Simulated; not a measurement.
# KO2Gd, r2SCAN +U with spin-orbit coupling: a self-consistent calculation at fixed positions

Program: an electronic-structure code (development build), plane waves with its own PAW datasets. The cell is a known structure type with other elements put in, then strained and with its atoms displaced. It was generated, and needn't be a real material.

## Input

Lengths are in Å, energies in eV and positions fractional. Keys for the starting density, mixing and convergence are left out.

```yaml
crystal:
  lattice:
    - [3.496013, 0.013209, 0.014076]
    - [-1.736567, 2.983761, -0.022722]
    - [0.017789, -2.026275, 6.347874]
  atoms:
    - { symbol: K, position: [0.015932, 0.996169, 0.010733] }
    - { symbol: O, position: [0.348248, 0.490485, 0.748936] }
    - { symbol: O, position: [0.75437, 0.520902, 0.274545] }
    - { symbol: Gd, position: [0.523345, 0.004169, 0.48258], spin: 7, spin_axis: [0.00267, -0.30409, 0.95264] }
kpoints:
  mp_grid: { grid: [6, 6, 3], shift: [0.0, 0.5, 0.5] }
magnetization:
  noncollinear: true
  spin_orbit: true
scf:
  occupations: { method: fermi_dirac }
hamiltonian:
  pseudopotentials: { kind: paw_fr }
  xc: r2scan
  hubbard:
    projectors: all-electron-ortho-atomic
    sites: [{ species: Gd, l: f, u: 7.68, j: 0.47 }]
basis:
  ecutwfc: 500
```

## Result

- Free energy: -12011.2592 eV per cell, -3002.8148 eV per atom (its zero depends on the PAW datasets)
- Energy extrapolated to zero smearing: -12011.2592 eV per cell
- Valence electrons: 39
- k-points at the start of the run: 108
- Spin: spinor wavefunctions
- Total spin moment of the cell: about (0.0, -2.1, 6.6) μB

Electrons near each atom are the smooth valence density's integral over a sphere (radii in Å: K 1.40, O 0.95, Gd 1.40). The spheres may overlap, only waves up to 11 Å⁻¹ are summed, and the values aren't ionic charges. The spin moments are the program's own, under a smooth weight round each atom that overlaps its neighbours', so an atom can show some of a neighbour's spin and they needn't add up to the total.

| Atom | Electrons | Spin moment (x, y, z), μB |
|---|---|---|
| K 1 | 7.99 | 0.00, 0.00, 0.00 |
| O 2 | 5.59 | 0.00, 0.01, -0.03 |
| O 3 | 5.68 | 0.00, -0.01, 0.04 |
| Gd 4 | 15.65 | 0.02, -2.05, 6.41 |

Eigenvalues of the Hubbard occupation matrices (spin and orbital together):

- Gd 4 4f: 0.00 0.00 0.00 0.00 0.01 0.01 0.01 1.00 1.00 1.00 1.00 1.00 1.00 1.00

Long-wave Fourier components of the smooth valence density, as the integral over the cell of the density times exp(-iG·r), in electrons:

| h k l | d, Å | Re | Im |
|---|---|---|---|
| 0 0 1 | 6.337 | -8.51 | -2.04 |
| 0 0 2 | 3.168 | 6.56 | 3.02 |
| 1 0 0 | 2.991 | -7.74 | 1.86 |
| 1 -1 0 | 2.966 | -1.83 | -0.40 |
| 0 1 -1 | 2.959 | -5.29 | 1.82 |
| 1 0 -1 | 2.884 | 6.57 | -0.67 |
| 1 -1 1 | 2.878 | 6.85 | 1.95 |
| 0 1 0 | 2.844 | 5.96 | 0.16 |
| 1 0 1 | 2.556 | 20.6 | -4.13 |
| 0 1 -2 | 2.543 | 20.9 | -0.58 |
| 1 -1 -1 | 2.528 | 19.8 | -3.74 |
| 1 -1 2 | 2.373 | -5.92 | -1.13 |
| 1 0 -2 | 2.367 | -0.53 | 2.48 |
| 0 1 1 | 2.339 | -2.92 | -0.98 |

This state isn't known to be the ground state.
